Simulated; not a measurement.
# Te2OsSc6, r2SCAN: a self-consistent calculation at fixed positions

Program: an electronic-structure code (development build), plane waves with its own PAW datasets. The cell matches entry 4344168 of the Crystallography Open Database, at 0.988 times its volume per atom.

## Input

Lengths are in Å, energies in eV and positions fractional. Keys for the starting density, mixing and convergence are left out.

```yaml
crystal:
  lattice:
    - [7.5971446, 0.0, 0.0]
    - [-3.7985723, 6.57932445, 0.0]
    - [0.0, 0.0, 3.84887462]
  atoms:
    - { symbol: Te, position: [0.3333, 0.6667, 0.0] }
    - { symbol: Te, position: [0.6667, 0.3333, 0.0] }
    - { symbol: Os, position: [0.0, 0.0, 0.5] }
    - { symbol: Sc, position: [0.6126, 0.0, 0.5] }
    - { symbol: Sc, position: [0.3874, 0.3874, 0.5] }
    - { symbol: Sc, position: [0.0, 0.6126, 0.5] }
    - { symbol: Sc, position: [0.2386, 0.0, 0.0] }
    - { symbol: Sc, position: [0.7614, 0.7614, 0.0] }
    - { symbol: Sc, position: [0.0, 0.2386, 0.0] }
kpoints:
  mp_grid: { grid: [3, 3, 5], shift: [0.0, 0.0, 0.0] }
magnetization:
  spin_polarized: false
scf:
  occupations: { method: tetrahedron }
  lower_state_search: "off"
hamiltonian:
  pseudopotentials: { kind: paw }
  xc: r2scan
basis:
  ecutwfc: 500
```

## Result

- Free energy: -38237.8559 eV per cell, -4248.6507 eV per atom (its zero depends on the PAW datasets)
- Valence electrons: 114
- k-points at the start of the run: 12
- Spin: not polarised

Electrons near each atom are the smooth valence density's integral over a sphere (radii in Å: Te 1.40, Os 1.40, Sc 1.40). The spheres may overlap, only waves up to 11 Å⁻¹ are summed, and the values aren't ionic charges.

| Atom | Electrons |
|---|---|
| Te 1 | 14.33 |
| Te 2 | 14.33 |
| Os 3 | 15.06 |
| Sc 4 | 9.50 |
| Sc 5 | 9.50 |
| Sc 6 | 9.50 |
| Sc 7 | 9.72 |
| Sc 8 | 9.72 |
| Sc 9 | 9.72 |

Long-wave Fourier components of the smooth valence density, as its integral over the cell times exp(-iG·r), in electrons:

| h k l | d, Å | Re | Im |
|---|---|---|---|
| 0 1 0 | 6.579 | 6.23 | 0.00 |
| 1 0 0 | 6.579 | 6.23 | 0.00 |
| 1 -1 0 | 6.579 | 6.21 | 0.00 |
| 0 0 1 | 3.849 | 11.2 | 0.00 |
| 1 1 0 | 3.799 | 17.0 | 3.24 |
| 1 -2 0 | 3.799 | 17.0 | 3.24 |
| 2 -1 0 | 3.799 | 17.0 | -3.24 |
| 0 1 1 | 3.322 | -8.91 | 0.00 |
| 0 1 -1 | 3.322 | -8.91 | 0.00 |
| 1 0 1 | 3.322 | -8.91 | 0.00 |
| 1 0 -1 | 3.322 | -8.91 | 0.00 |
| 1 -1 1 | 3.322 | -8.92 | 0.00 |
| 1 -1 -1 | 3.322 | -8.92 | 0.00 |
| 0 2 0 | 3.290 | 1.89 | 0.00 |

This state isn't known to be the ground state.
